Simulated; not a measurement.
# Pt2Sb2, PBE: a self-consistent calculation at fixed positions

Program: an electronic-structure code (development build), plane waves with its own PAW datasets. The cell is strained, with displaced atoms. It was generated, and needn't be a real material.

## Input

Lengths are in Å, energies in eV and positions fractional. Keys for the starting density, mixing and convergence are left out.

```yaml
crystal:
  lattice:
    - [2.070279, 3.564278, 0.066767]
    - [-1.964104, 3.502978, -0.023885]
    - [0.120356, 0.03287, 5.327495]
  atoms:
    - { symbol: Pt, position: [0.01516, 0.996578, 0.986543] }
    - { symbol: Pt, position: [0.987205, 0.00972, 0.507335] }
    - { symbol: Sb, position: [0.345029, 0.332466, 0.260469] }
    - { symbol: Sb, position: [0.689645, 0.653031, 0.751344] }
kpoints:
  mp_grid: { grid: [5, 5, 4], shift: [0.0, 0.0, 0.5] }
magnetization:
  spin_polarized: false
scf:
  occupations: { method: fermi_dirac }
  lower_state_search: "off"
hamiltonian:
  pseudopotentials: { kind: paw }
  xc: pbe
basis:
  ecutwfc: 420
```

## Result

- Free energy: -38015.8121 eV per cell, -9503.9530 eV per atom (its zero depends on the PAW datasets)
- Energy extrapolated to zero smearing: -38015.7827 eV per cell
- Valence electrons: 66
- k-points at the start of the run: 50
- Spin: not polarised

Electrons near each atom are the smooth valence density's integral over a sphere (radii in Å: Pt 1.40, Sb 1.40). The spheres may overlap, only waves up to 11 Å⁻¹ are summed, and the values aren't ionic charges.

| Atom | Electrons |
|---|---|
| Pt 1 | 17.32 |
| Pt 2 | 17.39 |
| Sb 3 | 13.26 |
| Sb 4 | 13.37 |

Long-wave Fourier components of the smooth valence density, as its integral over the cell times exp(-iG·r), in electrons:

| h k l | d, Å | Re | Im |
|---|---|---|---|
| 0 0 1 | 5.323 | -0.74 | 2.01 |
| 1 0 0 | 3.546 | 15.4 | 0.84 |
| 1 1 0 | 3.532 | 14.9 | -0.04 |
| 0 1 0 | 3.456 | 13.9 | -0.97 |
| 1 0 1 | 3.015 | -15.3 | 1.74 |
| 1 1 1 | 2.959 | 15.4 | -1.14 |
| 0 1 -1 | 2.943 | 14.9 | 0.72 |
| 1 1 -1 | 2.928 | -14.9 | -2.00 |
| 1 0 -1 | 2.892 | 15.2 | -4.32 |
| 0 1 1 | 2.856 | -14.1 | 2.10 |
| 0 0 2 | 2.662 | 3.31 | 1.93 |
| 1 0 2 | 2.176 | 21.3 | -0.76 |
| 0 1 -2 | 2.143 | 20.3 | -0.12 |
| 1 1 2 | 2.137 | 19.8 | -0.60 |

This state isn't known to be the ground state.
